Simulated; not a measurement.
# Zr10Si6, r2SCAN: a self-consistent calculation at fixed positions

Program: an electronic-structure code (development build), plane waves with its own PAW datasets. The cell matches entry 1540890 of the Crystallography Open Database, at 0.982 times its volume per atom.

## Input

Lengths are in Å, energies in eV and positions fractional. Keys for the starting density, mixing and convergence are left out.

```yaml
crystal:
  lattice:
    - [7.83851828, 0.0, 0.0]
    - [-3.91925914, 6.7883596, 0.0]
    - [0.0, 0.0, 5.5245352]
  atoms:
    - { symbol: Zr, position: [0.25, 0.0, 0.25] }
    - { symbol: Zr, position: [0.25, 0.25, 0.75] }
    - { symbol: Zr, position: [0.0, 0.25, 0.25] }
    - { symbol: Zr, position: [0.75, 0.0, 0.75] }
    - { symbol: Zr, position: [0.75, 0.75, 0.25] }
    - { symbol: Zr, position: [0.0, 0.75, 0.75] }
    - { symbol: Zr, position: [0.3333, 0.6667, 0.0] }
    - { symbol: Zr, position: [0.6666, 0.3333, 0.5] }
    - { symbol: Zr, position: [0.6667, 0.3333, 0.0] }
    - { symbol: Zr, position: [0.3334, 0.6667, 0.5] }
    - { symbol: Si, position: [0.61, 0.0, 0.25] }
    - { symbol: Si, position: [0.61, 0.61, 0.75] }
    - { symbol: Si, position: [0.0, 0.61, 0.25] }
    - { symbol: Si, position: [0.39, 0.0, 0.75] }
    - { symbol: Si, position: [0.39, 0.39, 0.25] }
    - { symbol: Si, position: [0.0, 0.39, 0.75] }
kpoints:
  mp_grid: { grid: [3, 3, 3], shift: [0.0, 0.0, 0.5] }
magnetization:
  spin_polarized: false
scf:
  occupations: { method: fermi_dirac, width: 0.0364 }
  lower_state_search: "off"
hamiltonian:
  pseudopotentials: { kind: paw }
  xc: r2scan
basis:
  ecutwfc: 500
```

## Result

- Free energy: -45798.4079 eV per cell, -2862.4005 eV per atom (its zero depends on the PAW datasets)
- Energy extrapolated to zero smearing: -45798.3897 eV per cell
- Valence electrons: 144
- k-points at the start of the run: 10
- Spin: not polarised

Electrons near each atom are the smooth valence density's integral over a sphere (radii in Å: Zr 1.40, Si 1.40). The spheres may overlap, only waves up to 11 Å⁻¹ are summed, and the values aren't ionic charges.

| Atom | Electrons |
|---|---|
| Zr 1 | 10.04 |
| Zr 2 | 10.04 |
| Zr 3 | 10.04 |
| Zr 4 | 10.04 |
| Zr 5 | 10.04 |
| Zr 6 | 10.04 |
| Zr 7 | 10.34 |
| Zr 8 | 10.34 |
| Zr 9 | 10.34 |
| Zr 10 | 10.34 |
| Si 11 | 3.66 |
| Si 12 | 3.66 |
| Si 13 | 3.66 |
| Si 14 | 3.66 |
| Si 15 | 3.66 |
| Si 16 | 3.66 |

Long-wave Fourier components of the smooth valence density, as its integral over the cell times exp(-iG·r), in electrons:

| h k l | d, Å | Re | Im |
|---|---|---|---|
| 0 1 0 | 6.788 | -3.53 | 0.00 |
| 1 0 0 | 6.788 | -3.54 | 0.00 |
| 1 -1 0 | 6.788 | -3.54 | 0.00 |
| 1 1 0 | 3.919 | 10.4 | 0.00 |
| 1 -2 0 | 3.919 | 10.4 | 0.00 |
| 2 -1 0 | 3.919 | 10.4 | 0.00 |
| 0 2 0 | 3.394 | -23.3 | 0.00 |
| 2 0 0 | 3.394 | -23.3 | 0.00 |
| 2 -2 0 | 3.394 | -23.3 | 0.00 |
| 1 1 1 | 3.197 | -19.3 | 0.00 |
| 1 1 -1 | 3.197 | 19.3 | 0.00 |
| 1 -2 1 | 3.197 | -19.3 | 0.00 |
| 1 -2 -1 | 3.197 | 19.3 | 0.00 |
| 2 -1 1 | 3.197 | 19.3 | 0.00 |

This state isn't known to be the ground state.
